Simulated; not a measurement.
# F8Yb2Au2, a composed functional: a self-consistent calculation at fixed positions

Program: an electronic-structure code (development build), plane waves with its own PAW datasets. The cell is disordered. It was generated, and needn't be a real material.

## Input

Lengths are in Å, energies in eV and positions fractional. Keys for the starting density, mixing and convergence are left out.

```yaml
crystal:
  lattice:
    - [5.418646, 0.587152, -0.291144]
    - [0.754323, 5.242034, 0.725159]
    - [0.977177, 1.043588, 6.514596]
  atoms:
    - { symbol: F, position: [0.248069, 0.738237, 0.635564] }
    - { symbol: F, position: [0.813693, 0.994038, 0.733887] }
    - { symbol: F, position: [0.424945, 0.293258, 0.849514] }
    - { symbol: F, position: [0.543793, 0.415787, 0.289519] }
    - { symbol: F, position: [0.597585, 0.063658, 0.412099] }
    - { symbol: F, position: [0.983897, 0.64467, 0.213688] }
    - { symbol: F, position: [0.325005, 0.945005, 0.39693] }
    - { symbol: F, position: [0.181987, 0.676299, 0.394061] }
    - { symbol: Yb, position: [0.013888, 0.211418, 0.09103] }
    - { symbol: Yb, position: [0.752797, 0.535081, 0.587187] }
    - { symbol: Au, position: [0.599145, 0.915599, 0.116855] }
    - { symbol: Au, position: [0.317079, 0.665174, 0.975947] }
kpoints:
  mp_grid: { grid: [4, 4, 3], shift: [0.5, 0.5, 0.0] }
magnetization:
  spin_polarized: false
scf:
  occupations: { method: fermi_dirac }
  lower_state_search: standard
hamiltonian:
  pseudopotentials: { kind: paw }
  xc: { exchange: r2scan, correlation: pbesol }
basis:
  ecutwfc: 500
```

## Result

- Free energy: -60469.3714 eV per cell, -5039.1143 eV per atom (its zero depends on the PAW datasets)
- Energy extrapolated to zero smearing: -60469.1745 eV per cell
- Valence electrons: 142
- k-points at the start of the run: 24
- Spin: not polarised

Electrons near each atom are the smooth valence density's integral over a sphere (radii in Å: F 0.96, Yb 1.40, Au 1.40). The spheres may overlap, only waves up to 11 Å⁻¹ are summed, and the values aren't ionic charges.

| Atom | Electrons |
|---|---|
| F 1 | 6.69 |
| F 2 | 6.65 |
| F 3 | 6.70 |
| F 4 | 6.68 |
| F 5 | 6.68 |
| F 6 | 6.74 |
| F 7 | 6.68 |
| F 8 | 6.67 |
| Yb 9 | 21.80 |
| Yb 10 | 21.70 |
| Au 11 | 17.77 |
| Au 12 | 17.74 |

Long-wave Fourier components of the smooth valence density, as its integral over the cell times exp(-iG·r), in electrons:

| h k l | d, Å | Re | Im |
|---|---|---|---|
| 0 0 1 | 6.343 | 11.4 | -16.6 |
| 1 0 0 | 5.297 | -7.57 | 4.44 |
| 0 1 0 | 4.968 | -5.17 | 14.0 |
| 0 1 1 | 4.615 | 9.96 | -24.4 |
| 1 0 1 | 4.148 | 0.30 | -19.7 |
| 1 1 0 | 4.092 | 7.17 | -11.5 |
| 1 0 -1 | 3.988 | 9.28 | -14.3 |
| 1 1 1 | 3.960 | -0.61 | 14.0 |
| 0 1 -1 | 3.454 | 16.3 | 0.79 |
| 1 -1 0 | 3.286 | -17.0 | 11.2 |
| 0 0 2 | 3.172 | 15.1 | -24.6 |
| 1 -1 -1 | 3.140 | -3.87 | 34.0 |
| 0 1 2 | 3.115 | -4.60 | 8.32 |
| 1 1 -1 | 3.080 | 5.18 | -8.18 |

This state isn't known to be the ground state.
